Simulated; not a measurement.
# F6NaMnCs2, PBE: a self-consistent calculation at fixed positions

Program: an electronic-structure code (development build), plane waves with its own PAW datasets. The cell matches entry 1535062 of the Crystallography Open Database, at 0.975 times its volume per atom.

## Input

Lengths are in Å, energies in eV and positions fractional. Keys for the starting density, mixing and convergence are left out.

```yaml
crystal:
  lattice:
    - [0.0, 4.344736, 4.344736]
    - [4.344736, 0.0, 4.344736]
    - [4.344736, 4.344736, 0.0]
  atoms:
    - { symbol: F, position: [0.785, 0.215, 0.215] }
    - { symbol: F, position: [0.215, 0.785, 0.215] }
    - { symbol: F, position: [0.215, 0.785, 0.785] }
    - { symbol: F, position: [0.785, 0.215, 0.785] }
    - { symbol: F, position: [0.215, 0.215, 0.785] }
    - { symbol: F, position: [0.785, 0.785, 0.215] }
    - { symbol: Na, position: [0.5, 0.5, 0.5] }
    - { symbol: Mn, position: [0.0, 0.0, 0.0] }
    - { symbol: Cs, position: [0.25, 0.25, 0.25] }
    - { symbol: Cs, position: [0.75, 0.75, 0.75] }
kpoints:
  mp_grid: { grid: [4, 4, 4], shift: [0.0, 0.0, 0.0] }
magnetization:
  spin_polarized: false
scf:
  occupations: { method: fermi_dirac }
  lower_state_search: "off"
hamiltonian:
  pseudopotentials: { kind: paw }
  xc: pbe
basis:
  ecutwfc: 420
```

## Result

- Free energy: -21585.6060 eV per cell, -2158.5606 eV per atom (its zero depends on the PAW datasets)
- Energy extrapolated to zero smearing: -21585.4170 eV per cell
- Valence electrons: 84
- k-points at the start of the run: 8
- Spin: not polarised

Electrons near each atom are the smooth valence density's integral over a sphere (radii in Å: F 0.96, Na 1.40, Mn 1.40, Cs 1.40). The spheres may overlap, only waves up to 11 Å⁻¹ are summed, and the values aren't ionic charges.

| Atom | Electrons |
|---|---|
| F 1 | 6.73 |
| F 2 | 6.73 |
| F 3 | 6.73 |
| F 4 | 6.73 |
| F 5 | 6.73 |
| F 6 | 6.73 |
| Na 7 | 8.20 |
| Mn 8 | 15.98 |
| Cs 9 | 6.72 |
| Cs 10 | 6.72 |

Long-wave Fourier components of the smooth valence density, as its integral over the cell times exp(-iG·r), in electrons:

| h k l | d, Å | Re | Im |
|---|---|---|---|
| 0 0 1 | 5.017 | 13.5 | 0.00 |
| 0 1 0 | 5.017 | 13.5 | 0.00 |
| 1 0 0 | 5.017 | 13.5 | 0.00 |
| 1 1 1 | 5.017 | 13.5 | 0.00 |
| 0 1 1 | 4.345 | 23.1 | 0.00 |
| 1 0 1 | 4.345 | 23.1 | 0.00 |
| 1 1 0 | 4.345 | 23.1 | 0.00 |
| 0 1 -1 | 3.072 | 14.3 | 0.00 |
| 1 0 -1 | 3.072 | 14.3 | 0.00 |
| 1 1 2 | 3.072 | 14.3 | 0.00 |
| 1 2 1 | 3.072 | 14.3 | 0.00 |
| 1 -1 0 | 3.072 | 14.3 | 0.00 |
| 2 1 1 | 3.072 | 14.3 | 0.00 |
| 0 1 2 | 2.620 | 1.33 | 0.00 |

This state isn't known to be the ground state.
